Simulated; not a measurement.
# Eu4Ge4Pt4, PBE +U: a self-consistent calculation at fixed positions

Program: an electronic-structure code (development build), plane waves with its own PAW datasets. The cell is disordered. It was generated, and needn't be a real material.

## Input

Lengths are in Å, energies in eV and positions fractional. Keys for the starting density, mixing and convergence are left out.

```yaml
crystal:
  lattice:
    - [6.582243, 0.745742, -0.858629]
    - [0.529668, 7.233315, -0.103565]
    - [0.268096, -0.347351, 6.589366]
  atoms:
    - { symbol: Eu, position: [0.27322, 0.041212, 0.755507] }
    - { symbol: Eu, position: [0.150453, 0.895911, 0.269716] }
    - { symbol: Eu, position: [0.104145, 0.381228, 0.42049] }
    - { symbol: Eu, position: [0.35373, 0.583822, 0.816049] }
    - { symbol: Ge, position: [0.969451, 0.227827, 0.028707] }
    - { symbol: Ge, position: [0.406883, 0.278143, 0.093286] }
    - { symbol: Ge, position: [0.847862, 0.750702, 0.559009] }
    - { symbol: Ge, position: [0.724971, 0.130052, 0.292125] }
    - { symbol: Pt, position: [0.536656, 0.50033, 0.380116] }
    - { symbol: Pt, position: [0.963652, 0.590096, 0.031594] }
    - { symbol: Pt, position: [0.621219, 0.849115, 0.055744] }
    - { symbol: Pt, position: [0.781125, 0.404044, 0.723749] }
kpoints:
  mp_grid: { grid: [3, 3, 3], shift: [0.5, 0.0, 0.5] }
magnetization:
  spin_polarized: false
scf:
  occupations: { method: gaussian, width: 0.0829 }
hamiltonian:
  pseudopotentials: { kind: paw }
  xc: pbe
  hubbard:
    projectors: all-electron-ortho-atomic
    sites: [{ species: Eu, l: f, u_eff: 6.42 }]
basis:
  ecutwfc: 420
```

## Result

- Free energy: -102305.9617 eV per cell, -8525.4968 eV per atom (its zero depends on the PAW datasets)
- Energy extrapolated to zero smearing: -102305.9430 eV per cell
- Valence electrons: 196
- k-points at the start of the run: 14
- Spin: not polarised

Electrons near each atom are the smooth valence density's integral over a sphere (radii in Å: Eu 1.40, Ge 1.40, Pt 1.40). The spheres may overlap, only waves up to 11 Å⁻¹ are summed, and the values aren't ionic charges.

| Atom | Electrons |
|---|---|
| Eu 1 | 14.65 |
| Eu 2 | 14.60 |
| Eu 3 | 14.68 |
| Eu 4 | 14.61 |
| Ge 5 | 13.03 |
| Ge 6 | 12.95 |
| Ge 7 | 12.50 |
| Ge 8 | 12.84 |
| Pt 9 | 16.81 |
| Pt 10 | 16.90 |
| Pt 11 | 16.80 |
| Pt 12 | 16.90 |

Eigenvalues of the Hubbard occupation matrices (for one spin):

- Eu 1 4f: 0.01 0.01 0.02 0.06 1.00 1.00 1.00
- Eu 2 4f: 0.01 0.02 0.02 0.02 1.00 1.00 1.00
- Eu 3 4f: 0.01 0.01 0.01 0.03 1.00 1.00 1.00
- Eu 4 4f: 0.01 0.01 0.02 0.03 1.00 1.00 1.00

Long-wave Fourier components of the smooth valence density, as its integral over the cell times exp(-iG·r), in electrons:

| h k l | d, Å | Re | Im |
|---|---|---|---|
| 0 1 0 | 7.120 | -23.3 | -6.52 |
| 0 0 1 | 6.567 | 16.4 | -14.4 |
| 1 0 0 | 6.541 | 7.87 | 5.87 |
| 1 1 0 | 5.318 | -5.09 | -11.3 |
| 0 1 -1 | 4.945 | 15.8 | 12.4 |
| 1 0 -1 | 4.842 | -6.71 | -3.13 |
| 0 1 1 | 4.717 | 3.09 | -13.1 |
| 1 0 1 | 4.451 | 2.68 | -4.23 |
| 1 -1 0 | 4.435 | 3.51 | -6.11 |
| 1 1 -1 | 4.360 | -40.1 | 4.06 |
| 1 1 1 | 3.938 | 6.94 | -5.91 |
| 1 -1 -1 | 3.723 | -23.0 | 15.5 |
| 1 -1 1 | 3.630 | -2.42 | 5.57 |
| 0 2 0 | 3.560 | 5.51 | 8.87 |

This state isn't known to be the ground state.
